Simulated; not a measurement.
# O4Sn2Cl5, r2SCAN: a self-consistent calculation at fixed positions

Program: an electronic-structure code (development build), plane waves with its own PAW datasets. The cell is a known structure type with other elements put in, at an estimated volume, with no exact symmetry. It was generated, and needn't be a real material.

## Input

Lengths are in Å, energies in eV and positions fractional. Keys for the starting density, mixing and convergence are left out.

```yaml
crystal:
  lattice:
    - [6.093381, 0.0, 0.0]
    - [-0.553127, 6.322242, 0.0]
    - [-1.47307, 2.655186, 7.633088]
  atoms:
    - { symbol: O, position: [0.126, 0.462, 0.532] }
    - { symbol: Sn, position: [0.3456, 0.5362, 0.4391] }
    - { symbol: Cl, position: [0.5956, 0.7019, 0.5981] }
    - { symbol: Cl, position: [0.9508, 0.0316, 0.2733] }
    - { symbol: Cl, position: [0.1546, 0.8725, 0.803] }
    - { symbol: O, position: [0.51, 0.291, 0.439] }
    - { symbol: Cl, position: [0.7808, 0.6601, 0.0717] }
    - { symbol: O, position: [0.856, 0.213, 0.848] }
    - { symbol: O, position: [0.311, 0.741, 0.209] }
    - { symbol: Sn, position: [0.0, 0.0, 0.0] }
    - { symbol: Cl, position: [0.3276, 0.2342, 0.0077] }
kpoints:
  mp_grid: { grid: [3, 3, 3], shift: [0.5, 0.0, 0.0] }
magnetization:
  spin_polarized: false
scf:
  occupations: { method: fermi_dirac }
  lower_state_search: "off"
hamiltonian:
  pseudopotentials: { kind: paw }
  xc: r2scan
basis:
  ecutwfc: 500
```

## Result

- Free energy: -19754.9102 eV per cell, -1795.9009 eV per atom (its zero depends on the PAW datasets)
- Energy extrapolated to zero smearing: -19754.4784 eV per cell
- Valence electrons: 87
- k-points at the start of the run: 14
- Spin: not polarised

Electrons near each atom are the smooth valence density's integral over a sphere (radii in Å: O 0.95, Sn 1.40, Cl 1.28). The spheres may overlap, only waves up to 11 Å⁻¹ are summed, and the values aren't ionic charges.

| Atom | Electrons |
|---|---|
| O 1 | 5.77 |
| Sn 2 | 13.86 |
| Cl 3 | 6.19 |
| Cl 4 | 6.11 |
| Cl 5 | 6.08 |
| O 6 | 5.40 |
| Cl 7 | 6.10 |
| O 8 | 5.67 |
| O 9 | 5.51 |
| Sn 10 | 13.12 |
| Cl 11 | 6.07 |

Long-wave Fourier components of the smooth valence density, as its integral over the cell times exp(-iG·r), in electrons:

| h k l | d, Å | Re | Im |
|---|---|---|---|
| 0 0 1 | 7.633 | 2.57 | -6.11 |
| 1 0 0 | 5.992 | 7.28 | -13.1 |
| 0 1 0 | 5.971 | -0.13 | 3.72 |
| 0 1 1 | 5.699 | 31.5 | 1.31 |
| 1 0 -1 | 5.128 | 26.4 | 4.08 |
| 1 -1 -1 | 4.470 | 5.62 | -10.8 |
| 1 0 1 | 4.385 | 15.7 | 13.1 |
| 1 -1 0 | 4.292 | 18.9 | 9.64 |
| 1 1 0 | 4.170 | 23.2 | 5.53 |
| 0 1 -1 | 4.095 | 22.2 | -4.35 |
| 1 1 1 | 3.856 | 10.5 | -15.0 |
| 0 1 2 | 3.839 | 2.36 | -5.79 |
| 0 0 2 | 3.817 | 19.5 | 6.11 |
| 1 -1 -2 | 3.533 | 19.6 | 3.68 |

This state isn't known to be the ground state.
